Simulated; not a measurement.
# C2Th, Hartree-Fock: a self-consistent calculation at fixed positions

Program: an electronic-structure code (development build), plane waves with its own PAW datasets. The cell is a known structure type with other elements put in, at an estimated volume. It was generated, and needn't be a real material.

## Input

Lengths are in Å, energies in eV and positions fractional. Keys for the starting density, mixing and convergence are left out.

```yaml
crystal:
  lattice:
    - [-2.014773, 2.014773, 2.560129]
    - [2.014773, -2.014773, 2.560129]
    - [2.014773, 2.014773, -2.560129]
  atoms:
    - { symbol: C, position: [0.75, 0.25, 0.5] }
    - { symbol: C, position: [0.25, 0.75, 0.5] }
    - { symbol: Th, position: [0.0, 0.0, 0.0] }
kpoints:
  mp_grid: { grid: [3, 3, 4], shift: [0, 0, 0] }
magnetization:
  spin_polarized: false
scf:
  occupations: { method: cold, width: 0.0125 }
hamiltonian:
  pseudopotentials: { kind: paw }
  xc: hf
basis:
  ecutwfc: 420
```

## Result

The hybrid ran on the mesh above. Its free energy and density were then corrected to a 6×6×6 mesh, by adding the change that a PBE run showed between the two meshes.

- Free energy: -13558.5974 eV per cell, -4519.5325 eV per atom (its zero depends on the PAW datasets)
- Valence electrons: 20
- k-points at the start of the run: 14
- Spin: not polarised

Electrons near each atom are the smooth valence density's integral over a sphere (radii in Å: C 1.06, Th 1.40). The spheres may overlap, only waves up to 11 Å⁻¹ are summed, and the values aren't ionic charges.

| Atom | Electrons |
|---|---|
| C 1 | 3.71 |
| C 2 | 3.71 |
| Th 3 | 8.92 |

Long-wave Fourier components of the smooth valence density, as the integral over the cell of the density times exp(-iG·r), in electrons:

| h k l | d, Å | Re | Im |
|---|---|---|---|
| 0 1 0 | 3.167 | 4.25 | 0.00 |
| 0 1 -1 | 3.167 | 4.22 | 0.00 |
| 1 0 0 | 3.167 | 4.25 | 0.00 |
| 1 0 -1 | 3.167 | 4.22 | 0.00 |
| 0 0 1 | 2.849 | -0.96 | 0.00 |
| 1 -1 0 | 2.849 | -1.01 | 0.00 |
| 1 1 -1 | 2.560 | -1.38 | 0.00 |
| 1 -1 1 | 2.015 | 3.23 | 0.00 |
| 1 -1 -1 | 2.015 | 3.23 | 0.00 |
| 0 2 -1 | 1.904 | 2.81 | 0.00 |
| 1 1 0 | 1.904 | 2.62 | 0.00 |
| 1 1 -2 | 1.904 | 2.90 | 0.00 |
| 2 0 -1 | 1.904 | 2.81 | 0.00 |
| 0 1 1 | 1.700 | 0.22 | 0.00 |

A later search on this cell and these settings reached a lower state, so the state above isn't the ground state.
